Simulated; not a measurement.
# CeB6, PBE: a self-consistent calculation at fixed positions

Program: an electronic-structure code (development build), plane waves with its own PAW datasets. The cell matches entry 2103134 of the Crystallography Open Database, at 0.982 times its volume per atom.

## Input

Lengths are in Å, energies in eV and positions fractional. Keys for the starting density, mixing and convergence are left out.

```yaml
crystal:
  lattice:
    - [4.113025, 0.0, 0.0]
    - [0.0, 4.113025, 0.0]
    - [0.0, 0.0, 4.113025]
  atoms:
    - { symbol: Ce, position: [0.5, 0.5, 0.5] }
    - { symbol: B, position: [0.0, 0.0, 0.2972] }
    - { symbol: B, position: [0.0, 0.0, 0.7028] }
    - { symbol: B, position: [0.2972, 0.0, 0.0] }
    - { symbol: B, position: [0.7028, 0.0, 0.0] }
    - { symbol: B, position: [0.0, 0.2972, 0.0] }
    - { symbol: B, position: [0.0, 0.7028, 0.0] }
kpoints:
  mp_grid: { grid: [5, 5, 5], shift: [0.0, 0.0, 0.0] }
magnetization:
  spin_polarized: false
scf:
  occupations: { method: fermi_dirac }
  lower_state_search: "off"
hamiltonian:
  pseudopotentials: { kind: paw }
  xc: pbe
basis:
  ecutwfc: 420
```

## Result

- Free energy: -7514.7140 eV per cell, -1073.5306 eV per atom (its zero depends on the PAW datasets)
- Energy extrapolated to zero smearing: -7514.6191 eV per cell
- Valence electrons: 30
- k-points at the start of the run: 10
- Spin: not polarised

Electrons near each atom are the smooth valence density's integral over a sphere (radii in Å: Ce 1.40, B 1.15). The spheres may overlap, only waves up to 11 Å⁻¹ are summed, and the values aren't ionic charges.

| Atom | Electrons |
|---|---|
| Ce 1 | 9.29 |
| B 2 | 3.68 |
| B 3 | 3.68 |
| B 4 | 3.68 |
| B 5 | 3.68 |
| B 6 | 3.68 |
| B 7 | 3.68 |

Long-wave Fourier components of the smooth valence density, as its integral over the cell times exp(-iG·r), in electrons:

| h k l | d, Å | Re | Im |
|---|---|---|---|
| 0 1 1 | 2.908 | 5.43 | 0.00 |
| 0 1 -1 | 2.908 | 5.43 | 0.00 |
| 1 0 1 | 2.908 | 5.43 | 0.00 |
| 1 0 -1 | 2.908 | 5.43 | 0.00 |
| 1 1 0 | 2.908 | 5.43 | 0.00 |
| 1 -1 0 | 2.908 | 5.43 | 0.00 |
| 1 1 1 | 2.375 | -4.46 | 0.00 |
| 1 1 -1 | 2.375 | -4.46 | 0.00 |
| 1 -1 1 | 2.375 | -4.46 | 0.00 |
| 1 -1 -1 | 2.375 | -4.46 | 0.00 |
| 0 0 2 | 2.057 | 3.20 | 0.00 |
| 0 2 0 | 2.057 | 3.20 | 0.00 |
| 2 0 0 | 2.057 | 3.20 | 0.00 |
| 0 1 2 | 1.839 | -1.06 | 0.00 |

This state isn't known to be the ground state.
